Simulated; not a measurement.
# Ag4Ga4Cl4S4, a composed functional: a self-consistent calculation at fixed positions

Program: an electronic-structure code (development build), plane waves with its own PAW datasets. The cell is a known structure type with other elements put in, then strained and with its atoms displaced. It was generated, and needn't be a real material.

## Input

Lengths are in Å, energies in eV and positions fractional. Keys for the starting density, mixing and convergence are left out.

```yaml
crystal:
  lattice:
    - [9.425366, 0.150096, 0.144596]
    - [0.068671, 4.260171, 0.020768]
    - [0.140186, 0.044007, 9.199635]
  atoms:
    - { symbol: Ag, position: [0.070561, 0.992513, 0.200971] }
    - { symbol: Ag, position: [0.433948, 0.990932, 0.196471] }
    - { symbol: Ag, position: [0.571046, 0.991255, 0.793788] }
    - { symbol: Ag, position: [0.932568, 0.971207, 0.809203] }
    - { symbol: Ga, position: [0.00228, 0.496678, 0.502358] }
    - { symbol: Ga, position: [0.504521, 0.527642, 0.506434] }
    - { symbol: Cl, position: [0.253705, 0.998212, 0.475169] }
    - { symbol: Cl, position: [0.74777, 0.998454, 0.529857] }
    - { symbol: Cl, position: [0.242735, 0.012662, 0.986525] }
    - { symbol: Cl, position: [0.745784, 0.996571, 0.012747] }
    - { symbol: Ga, position: [0.246431, 0.510884, 0.764602] }
    - { symbol: Ga, position: [0.740596, 0.482893, 0.246385] }
    - { symbol: S, position: [0.02884, 0.49513, 0.731275] }
    - { symbol: S, position: [0.48295, 0.496024, 0.740097] }
    - { symbol: S, position: [0.503545, 0.486695, 0.256313] }
    - { symbol: S, position: [0.982717, 0.502106, 0.250274] }
kpoints:
  mp_grid: { grid: [2, 4, 2], shift: [0.0, 0.0, 0.0] }
magnetization:
  spin_polarized: false
scf:
  occupations: { method: fermi_dirac }
  lower_state_search: "off"
hamiltonian:
  pseudopotentials: { kind: paw }
  xc: { exchange: { slater: 0.18, pbe: 0.82 }, correlation: lyp }
basis:
  ecutwfc: 420
```

## Result

- Free energy: -53133.1651 eV per cell, -3320.8228 eV per atom (its zero depends on the PAW datasets)
- Energy extrapolated to zero smearing: -53133.0242 eV per cell
- Valence electrons: 180
- k-points at the start of the run: 12
- Spin: not polarised

Electrons near each atom are the smooth valence density's integral over a sphere (radii in Å: Ag 1.40, Ga 1.40, Cl 1.28, S 1.32). The spheres may overlap, only waves up to 11 Å⁻¹ are summed, and the values aren't ionic charges.

| Atom | Electrons |
|---|---|
| Ag 1 | 18.19 |
| Ag 2 | 18.18 |
| Ag 3 | 18.12 |
| Ag 4 | 18.09 |
| Ga 5 | 12.04 |
| Ga 6 | 12.04 |
| Cl 7 | 6.13 |
| Cl 8 | 6.13 |
| Cl 9 | 6.19 |
| Cl 10 | 6.18 |
| Ga 11 | 12.17 |
| Ga 12 | 11.97 |
| S 13 | 5.74 |
| S 14 | 5.64 |
| S 15 | 5.61 |
| S 16 | 5.55 |

Long-wave Fourier components of the smooth valence density, as its integral over the cell times exp(-iG·r), in electrons:

| h k l | d, Å | Re | Im |
|---|---|---|---|
| 1 0 0 | 9.418 | -0.68 | -0.51 |
| 0 0 1 | 9.196 | -1.34 | 0.69 |
| 1 0 1 | 6.682 | -1.74 | -0.44 |
| 1 0 -1 | 6.482 | 4.24 | -1.13 |
| 2 0 0 | 4.709 | 36.7 | -4.28 |
| 0 0 2 | 4.598 | -46.3 | -1.13 |
| 0 1 0 | 4.258 | 23.0 | 5.70 |
| 2 0 1 | 4.244 | -9.73 | 0.96 |
| 1 0 2 | 4.182 | -6.39 | 3.30 |
| 2 0 -1 | 4.141 | -11.1 | 1.40 |
| 1 0 -2 | 4.083 | 9.55 | -2.42 |
| 1 1 0 | 3.927 | 0.38 | 0.52 |
| 0 1 1 | 3.877 | 34.6 | -0.74 |
| 0 1 -1 | 3.851 | 41.8 | 0.39 |

This state isn't known to be the ground state.
